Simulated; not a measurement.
# Ge2Cd2Na3, a composed functional: a self-consistent calculation at fixed positions

Program: an electronic-structure code (development build), plane waves with its own PAW datasets. The cell is a crystal's, with a point defect. It was generated, and needn't be a real material.

## Input

Lengths are in Å, energies in eV and positions fractional. Keys for the starting density, mixing and convergence are left out.

```yaml
crystal:
  lattice:
    - [4.620173, 3.788829, -0.024337]
    - [4.680831, -3.863977, 0.033298]
    - [-0.005362, 0.042724, -5.44784]
  atoms:
    - { symbol: Ge, position: [0.766215, 0.230569, 0.7451] }
    - { symbol: Ge, position: [0.24347, 0.763202, 0.239506] }
    - { symbol: Cd, position: [0.491096, 0.493818, 0.001738] }
    - { symbol: Cd, position: [0.481103, 0.499214, 0.501893] }
    - { symbol: Na, position: [0.707594, 0.956725, 0.272204] }
    - { symbol: Na, position: [0.033576, 0.328837, 0.258993] }
    - { symbol: Na, position: [0.968924, 0.676151, 0.744098] }
kpoints:
  mp_grid: { grid: [3, 3, 4], shift: [0.5, 0.5, 0.0] }
magnetization:
  spin_polarized: false
scf:
  occupations: { method: fermi_dirac }
  lower_state_search: "off"
hamiltonian:
  pseudopotentials: { kind: paw }
  xc: { exchange: r2scan, correlation: pbe }
basis:
  ecutwfc: 500
```

## Result

- Free energy: -29605.1279 eV per cell, -4229.3040 eV per atom (its zero depends on the PAW datasets)
- Energy extrapolated to zero smearing: -29605.0480 eV per cell
- Valence electrons: 95
- k-points at the start of the run: 19
- Spin: not polarised

Electrons near each atom are the smooth valence density's integral over a sphere (radii in Å: Ge 1.40, Cd 1.40, Na 1.40). The spheres may overlap, only waves up to 11 Å⁻¹ are summed, and the values aren't ionic charges.

| Atom | Electrons |
|---|---|
| Ge 1 | 12.94 |
| Ge 2 | 13.07 |
| Cd 3 | 19.02 |
| Cd 4 | 18.98 |
| Na 5 | 8.21 |
| Na 6 | 8.22 |
| Na 7 | 8.22 |

Long-wave Fourier components of the smooth valence density, as its integral over the cell times exp(-iG·r), in electrons:

| h k l | d, Å | Re | Im |
|---|---|---|---|
| 0 1 0 | 5.956 | -32.6 | 1.55 |
| 1 0 0 | 5.863 | -19.9 | 4.40 |
| 0 0 1 | 5.447 | -1.41 | -7.74 |
| 1 1 0 | 4.650 | 43.3 | 10.1 |
| 0 1 -1 | 4.046 | -12.0 | 6.72 |
| 1 0 1 | 4.012 | -18.8 | 1.53 |
| 0 1 1 | 3.994 | 10.6 | -5.90 |
| 1 0 -1 | 3.970 | 17.7 | -3.62 |
| 1 -1 0 | 3.826 | 5.02 | 10.3 |
| 1 1 -1 | 3.540 | 6.85 | -5.04 |
| 1 1 1 | 3.534 | -4.20 | 2.61 |
| 1 -1 1 | 3.154 | 16.3 | -2.31 |
| 1 -1 -1 | 3.108 | -16.4 | -2.78 |
| 0 2 0 | 2.978 | 6.07 | 4.09 |

This state isn't known to be the ground state.
